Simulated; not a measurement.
# Li2PbSiS4, a composed functional: a self-consistent calculation at fixed positions

Program: an electronic-structure code (development build), plane waves with its own PAW datasets. The cell is disordered. It was generated, and needn't be a real material.

## Input

Lengths are in Å, energies in eV and positions fractional. Keys for the starting density, mixing and convergence are left out.

```yaml
crystal:
  lattice:
    - [5.273194, -0.094295, -0.01763]
    - [0.393216, 6.06217, -0.701961]
    - [0.015307, -0.608242, 5.675273]
  atoms:
    - { symbol: Li, position: [0.043654, 0.116908, 0.037163] }
    - { symbol: Li, position: [0.544601, 0.197582, 0.817581] }
    - { symbol: Pb, position: [0.882822, 0.61231, 0.461327] }
    - { symbol: Si, position: [0.444079, 0.999064, 0.328256] }
    - { symbol: S, position: [0.125295, 0.537379, 0.92826] }
    - { symbol: S, position: [0.3705, 0.765207, 0.664279] }
    - { symbol: S, position: [0.637795, 0.647915, 0.006718] }
    - { symbol: S, position: [0.393396, 0.425899, 0.284962] }
kpoints:
  mp_grid: { grid: [4, 3, 3], shift: [0.0, 0.5, 0.0] }
magnetization:
  spin_polarized: false
scf:
  occupations: { method: gaussian, width: 0.0253 }
  lower_state_search: "off"
hamiltonian:
  pseudopotentials: { kind: paw }
  xc: { exchange: r2scan, correlation: pbesol }
basis:
  ecutwfc: 500
```

## Result

- Free energy: -16619.5594 eV per cell, -2077.4449 eV per atom (its zero depends on the PAW datasets)
- Energy extrapolated to zero smearing: -16619.5585 eV per cell
- Valence electrons: 48
- k-points at the start of the run: 19
- Spin: not polarised

Electrons near each atom are the smooth valence density's integral over a sphere (radii in Å: Li 1.40, Pb 1.40, Si 1.40, S 1.32). The spheres may overlap, only waves up to 11 Å⁻¹ are summed, and the values aren't ionic charges.

| Atom | Electrons |
|---|---|
| Li 1 | 2.32 |
| Li 2 | 2.40 |
| Pb 3 | 11.83 |
| Si 4 | 2.81 |
| S 5 | 5.13 |
| S 6 | 5.23 |
| S 7 | 5.16 |
| S 8 | 5.20 |

Long-wave Fourier components of the smooth valence density, as its integral over the cell times exp(-iG·r), in electrons:

| h k l | d, Å | Re | Im |
|---|---|---|---|
| 0 1 0 | 5.959 | -15.0 | 11.3 |
| 0 0 1 | 5.568 | -3.44 | -2.19 |
| 1 0 0 | 5.268 | -0.86 | 0.35 |
| 0 1 -1 | 4.605 | 5.38 | -8.72 |
| 1 1 0 | 4.045 | -9.21 | -0.51 |
| 1 -1 0 | 3.855 | -0.95 | -5.60 |
| 1 0 1 | 3.850 | -1.23 | -4.41 |
| 1 0 -1 | 3.804 | -4.54 | -3.19 |
| 0 1 1 | 3.684 | 0.85 | -3.21 |
| 1 1 -1 | 3.515 | 5.02 | -3.04 |
| 1 -1 1 | 3.421 | 1.62 | 2.34 |
| 1 1 1 | 3.074 | 6.37 | 1.64 |
| 0 2 0 | 2.979 | 1.44 | -10.9 |
| 1 -1 -1 | 2.967 | 5.61 | 13.2 |

This state isn't known to be the ground state.
